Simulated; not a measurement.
# AgCd, PBE: a self-consistent calculation at fixed positions

Program: an electronic-structure code (development build), plane waves with its own PAW datasets. The cell matches entry 9008796 of the Crystallography Open Database, at 0.988 times its volume per atom.

## Input

Lengths are in Å, energies in eV and positions fractional. Keys for the starting density, mixing and convergence are left out.

```yaml
crystal:
  lattice:
    - [3.316332, 0.0, 0.0]
    - [0.0, 3.316332, 0.0]
    - [0.0, 0.0, 3.316332]
  atoms:
    - { symbol: Ag, position: [0.0, 0.0, 0.0] }
    - { symbol: Cd, position: [0.5, 0.5, 0.5] }
kpoints:
  mp_grid: { grid: [5, 5, 5], shift: [0.5, 0.5, 0.5] }
magnetization:
  spin_polarized: false
scf:
  occupations: { method: fermi_dirac }
  lower_state_search: "off"
hamiltonian:
  pseudopotentials: { kind: paw }
  xc: pbe
basis:
  ecutwfc: 420
```

## Result

- Free energy: -15845.0759 eV per cell, -7922.5379 eV per atom (its zero depends on the PAW datasets)
- Energy extrapolated to zero smearing: -15845.0632 eV per cell
- Valence electrons: 39
- k-points at the start of the run: 10
- Spin: not polarised

Electrons near each atom are the smooth valence density's integral over a sphere (radii in Å: Ag 1.40, Cd 1.40). The spheres may overlap, only waves up to 11 Å⁻¹ are summed, and the values aren't ionic charges.

| Atom | Electrons |
|---|---|
| Ag 1 | 18.11 |
| Cd 2 | 18.81 |

Long-wave Fourier components of the smooth valence density, as its integral over the cell times exp(-iG·r), in electrons:

| h k l | d, Å | Re | Im |
|---|---|---|---|
| 0 0 1 | 3.316 | -0.81 | 0.00 |
| 0 1 0 | 3.316 | -0.81 | 0.00 |
| 1 0 0 | 3.316 | -0.81 | 0.00 |
| 0 1 1 | 2.345 | 21.1 | 0.00 |
| 0 1 -1 | 2.345 | 21.1 | 0.00 |
| 1 0 1 | 2.345 | 21.1 | 0.00 |
| 1 0 -1 | 2.345 | 21.1 | 0.00 |
| 1 1 0 | 2.345 | 21.1 | 0.00 |
| 1 -1 0 | 2.345 | 21.1 | 0.00 |
| 1 1 1 | 1.915 | -0.89 | 0.00 |
| 1 1 -1 | 1.915 | -0.89 | 0.00 |
| 1 -1 1 | 1.915 | -0.89 | 0.00 |
| 1 -1 -1 | 1.915 | -0.89 | 0.00 |
| 0 0 2 | 1.658 | 13.3 | 0.00 |

This state isn't known to be the ground state.
